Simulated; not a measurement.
# Hg3Ge2Se8K2, r2SCAN: a self-consistent calculation at fixed positions

Program: an electronic-structure code (development build), plane waves with its own PAW datasets. The cell is a known structure type with other elements put in, at an estimated volume. It was generated, and needn't be a real material.

## Input

Lengths are in Å, energies in eV and positions fractional. Keys for the starting density, mixing and convergence are left out.

```yaml
crystal:
  lattice:
    - [4.901042, 4.270712, 0.0]
    - [4.901042, -4.270712, 0.0]
    - [0.798128, 0.0, -9.840261]
  atoms:
    - { symbol: Hg, position: [0.63938, 0.36062, 0.5] }
    - { symbol: Hg, position: [0.15704, 0.84296, 0.5] }
    - { symbol: Hg, position: [0.47977, 0.52023, 0.0] }
    - { symbol: Ge, position: [0.10308, 0.42846, 0.27003] }
    - { symbol: Ge, position: [0.57154, 0.89692, 0.72997] }
    - { symbol: Se, position: [0.226, 0.2706, 0.4598] }
    - { symbol: Se, position: [0.7294, 0.774, 0.5402] }
    - { symbol: Se, position: [0.248, 0.2766, 0.0777] }
    - { symbol: Se, position: [0.7234, 0.752, 0.9223] }
    - { symbol: Se, position: [0.7606, 0.3964, 0.2591] }
    - { symbol: Se, position: [0.6036, 0.2394, 0.7409] }
    - { symbol: Se, position: [0.1622, 0.7646, 0.2555] }
    - { symbol: Se, position: [0.2354, 0.8378, 0.7445] }
    - { symbol: K, position: [0.6326, 0.936, 0.2286] }
    - { symbol: K, position: [0.064, 0.3674, 0.7714] }
kpoints:
  mp_grid: { grid: [3, 3, 2], shift: [0.0, 0.0, 0.0] }
magnetization:
  spin_polarized: false
scf:
  occupations: { method: fermi_dirac, width: 0.0316 }
  lower_state_search: "off"
hamiltonian:
  pseudopotentials: { kind: paw }
  xc: r2scan
basis:
  ecutwfc: 500
```

## Result

- Free energy: -97007.4787 eV per cell, -6467.1652 eV per atom (its zero depends on the PAW datasets)
- Energy extrapolated to zero smearing: -97007.4787 eV per cell
- Valence electrons: 234
- k-points at the start of the run: 8
- Spin: not polarised

Electrons near each atom are the smooth valence density's integral over a sphere (radii in Å: Hg 1.40, Ge 1.40, Se 1.40, K 1.40). The spheres may overlap, only waves up to 11 Å⁻¹ are summed, and the values aren't ionic charges.

| Atom | Electrons |
|---|---|
| Hg 1 | 18.65 |
| Hg 2 | 18.65 |
| Hg 3 | 18.71 |
| Ge 4 | 13.50 |
| Ge 5 | 13.50 |
| Se 6 | 15.19 |
| Se 7 | 15.19 |
| Se 8 | 15.21 |
| Se 9 | 15.21 |
| Se 10 | 15.22 |
| Se 11 | 15.22 |
| Se 12 | 15.19 |
| Se 13 | 15.19 |
| K 14 | 7.83 |
| K 15 | 7.83 |

Long-wave Fourier components of the smooth valence density, as the integral over the cell of the density times exp(-iG·r), in electrons:

| h k l | d, Å | Re | Im |
|---|---|---|---|
| 0 0 1 | 9.840 | -25.6 | 0.00 |
| 0 1 0 | 6.431 | -22.2 | 6.63 |
| 1 0 0 | 6.431 | -22.2 | -6.63 |
| 0 1 1 | 5.519 | -33.9 | 30.5 |
| 1 0 1 | 5.519 | -33.9 | -30.5 |
| 0 1 -1 | 5.256 | 0.10 | -28.1 |
| 1 0 -1 | 5.256 | 0.10 | 28.1 |
| 0 0 2 | 4.920 | -1.91 | 0.00 |
| 1 1 0 | 4.885 | -1.05 | 0.00 |
| 1 1 1 | 4.524 | -12.4 | 0.00 |
| 1 -1 0 | 4.271 | 4.36 | -16.8 |
| 1 1 -1 | 4.241 | -14.7 | 0.00 |
| 1 0 2 | 4.012 | -20.8 | 8.64 |
| 0 1 2 | 4.012 | -20.8 | -8.64 |

This state isn't known to be the ground state.
